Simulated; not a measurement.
# Y3Ag3Mg3, a composed functional: a self-consistent calculation at fixed positions

Program: an electronic-structure code (development build), plane waves with its own PAW datasets. The cell is a known structure type with other elements put in, at an estimated volume, with no exact symmetry. It was generated, and needn't be a real material.

## Input

Lengths are in Å, energies in eV and positions fractional. Keys for the starting density, mixing and convergence are left out.

```yaml
crystal:
  lattice:
    - [3.90271214, 6.73313343, -0.04803866]
    - [-3.83476023, 6.69390098, -0.0156976]
    - [-0.0174687, -0.01987606, 4.19424105]
  atoms:
    - { symbol: "Y", position: [0.586184, 0.413738, 0.543906] }
    - { symbol: "Y", position: [0.428704, 0.991206, 0.463118] }
    - { symbol: "Y", position: [0.985991, 0.57902, 0.466892] }
    - { symbol: Ag, position: [0.331873, 0.321261, 0.87798] }
    - { symbol: Ag, position: [0.688631, 0.667214, 0.029052] }
    - { symbol: Ag, position: [0.01657, 0.99792, 0.470489] }
    - { symbol: Mg, position: [0.214285, 0.770659, 0.977137] }
    - { symbol: Mg, position: [0.759152, 0.014206, 0.050452] }
    - { symbol: Mg, position: [0.029729, 0.226583, 0.004717] }
kpoints:
  mp_grid: { grid: [3, 3, 4], shift: [0.5, 0.0, 0.0] }
magnetization:
  spin_polarized: false
scf:
  occupations: { method: fermi_dirac, width: 0.0319 }
  lower_state_search: "off"
hamiltonian:
  pseudopotentials: { kind: paw }
  xc: { exchange: rpw86, correlation: lyp }
basis:
  ecutwfc: 420
```

## Result

- Free energy: -40363.7574 eV per cell, -4484.8619 eV per atom (its zero depends on the PAW datasets)
- Energy extrapolated to zero smearing: -40363.7440 eV per cell
- Valence electrons: 120
- k-points at the start of the run: 19
- Spin: not polarised

Electrons near each atom are the smooth valence density's integral over a sphere (radii in Å: Y 1.40, Ag 1.40, Mg 1.40). The spheres may overlap, only waves up to 11 Å⁻¹ are summed, and the values aren't ionic charges.

| Atom | Electrons |
|---|---|
| Y 1 | 8.80 |
| Y 2 | 8.83 |
| Y 3 | 8.84 |
| Ag 4 | 18.22 |
| Ag 5 | 18.20 |
| Ag 6 | 18.24 |
| Mg 7 | 9.02 |
| Mg 8 | 9.03 |
| Mg 9 | 9.04 |

Long-wave Fourier components of the smooth valence density, as its integral over the cell times exp(-iG·r), in electrons:

| h k l | d, Å | Re | Im |
|---|---|---|---|
| 1 0 0 | 6.733 | 6.76 | -0.76 |
| 1 1 0 | 6.713 | -0.58 | -1.00 |
| 0 1 0 | 6.675 | 6.10 | -1.02 |
| 0 0 1 | 4.194 | 14.1 | 2.22 |
| 2 1 0 | 3.891 | 28.1 | -8.20 |
| 1 -1 0 | 3.869 | 30.2 | -4.20 |
| 1 2 0 | 3.857 | 30.8 | 1.62 |
| 1 0 -1 | 3.579 | -22.6 | 11.0 |
| 1 1 -1 | 3.572 | -6.51 | 1.16 |
| 0 1 1 | 3.555 | -0.23 | -7.77 |
| 0 1 -1 | 3.547 | -22.5 | 11.5 |
| 1 1 1 | 3.542 | -23.4 | -2.31 |
| 1 0 1 | 3.541 | 2.84 | -5.05 |
| 2 0 0 | 3.366 | 1.47 | -5.34 |

This state isn't known to be the ground state.
